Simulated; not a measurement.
# Hf4Cu4Sb3, PBEsol with spin-orbit coupling: a self-consistent calculation at fixed positions

Program: an electronic-structure code (development build), plane waves with its own PAW datasets. The cell is a known structure type with other elements put in, at an estimated volume. It was generated, and needn't be a real material.

## Input

Lengths are in Å, energies in eV and positions fractional. Keys for the starting density, mixing and convergence are left out.

```yaml
crystal:
  lattice:
    - [0.0, 0.0, 4.323233]
    - [0.0, -6.711931, 0.0]
    - [7.120193, 3.355965, -2.161617]
  atoms:
    - { symbol: Hf, position: [0.5, 0.799, 0.0] }
    - { symbol: Hf, position: [0.5, 0.201, 0.0] }
    - { symbol: Cu, position: [0.327, 0.141, 0.654] }
    - { symbol: Cu, position: [0.673, 0.859, 0.346] }
    - { symbol: Cu, position: [0.327, 0.513, 0.654] }
    - { symbol: Cu, position: [0.673, 0.487, 0.346] }
    - { symbol: Sb, position: [0.0, 0.5, 0.0] }
    - { symbol: Sb, position: [0.129, 0.129, 0.258] }
    - { symbol: Sb, position: [0.871, 0.871, 0.742] }
    - { symbol: Hf, position: [0.215, 0.715, 0.43] }
    - { symbol: Hf, position: [0.785, 0.285, 0.57] }
kpoints:
  mp_grid: { grid: [4, 3, 3], shift: [0.5, 0.0, 0.5] }
magnetization:
  noncollinear: true
  spin_orbit: true
scf:
  occupations: { method: fermi_dirac }
hamiltonian:
  pseudopotentials: { kind: paw_fr }
  xc: pbesol
basis:
  ecutwfc: 420
```

## Result

- Free energy: -108051.7507 eV per cell, -9822.8864 eV per atom (its zero depends on the PAW datasets)
- Energy extrapolated to zero smearing: -108051.6372 eV per cell
- Valence electrons: 225
- k-points at the start of the run: 36 (the crystal's symmetry wasn't imposed)
- Spin: spinor wavefunctions, with every site's spin moment under 0.01 μB

Electrons near each atom are the smooth valence density's integral over a sphere (radii in Å: Hf 1.40, Cu 1.40, Sb 1.40). The spheres may overlap, only waves up to 11 Å⁻¹ are summed, and the values aren't ionic charges.

| Atom | Electrons |
|---|---|
| Hf 1 | 24.14 |
| Hf 2 | 24.14 |
| Cu 3 | 18.86 |
| Cu 4 | 18.86 |
| Cu 5 | 18.86 |
| Cu 6 | 18.86 |
| Sb 7 | 13.25 |
| Sb 8 | 13.14 |
| Sb 9 | 13.14 |
| Hf 10 | 24.16 |
| Hf 11 | 24.16 |

Long-wave Fourier components of the smooth valence density, as its integral over the cell times exp(-iG·r), in electrons:

| h k l | d, Å | Re | Im |
|---|---|---|---|
| 0 0 1 | 7.120 | -24.2 | 0.00 |
| 0 1 0 | 6.071 | -4.09 | 0.00 |
| 0 1 -1 | 6.071 | -4.09 | 0.00 |
| 1 0 -1 | 4.137 | -36.4 | 0.00 |
| 1 0 0 | 4.137 | -36.4 | 0.00 |
| 0 1 1 | 3.876 | 34.9 | 0.00 |
| 0 1 -2 | 3.876 | 34.9 | 0.00 |
| 1 1 -1 | 3.635 | -15.8 | 0.00 |
| 1 -1 0 | 3.635 | -15.8 | 0.00 |
| 0 0 2 | 3.560 | 30.8 | 0.00 |
| 0 2 -1 | 3.356 | -6.27 | 0.00 |
| 1 -1 -1 | 3.237 | -1.93 | 0.00 |
| 1 1 -2 | 3.237 | -1.93 | 0.00 |
| 1 1 0 | 3.237 | -1.93 | 0.00 |

This state isn't known to be the ground state.
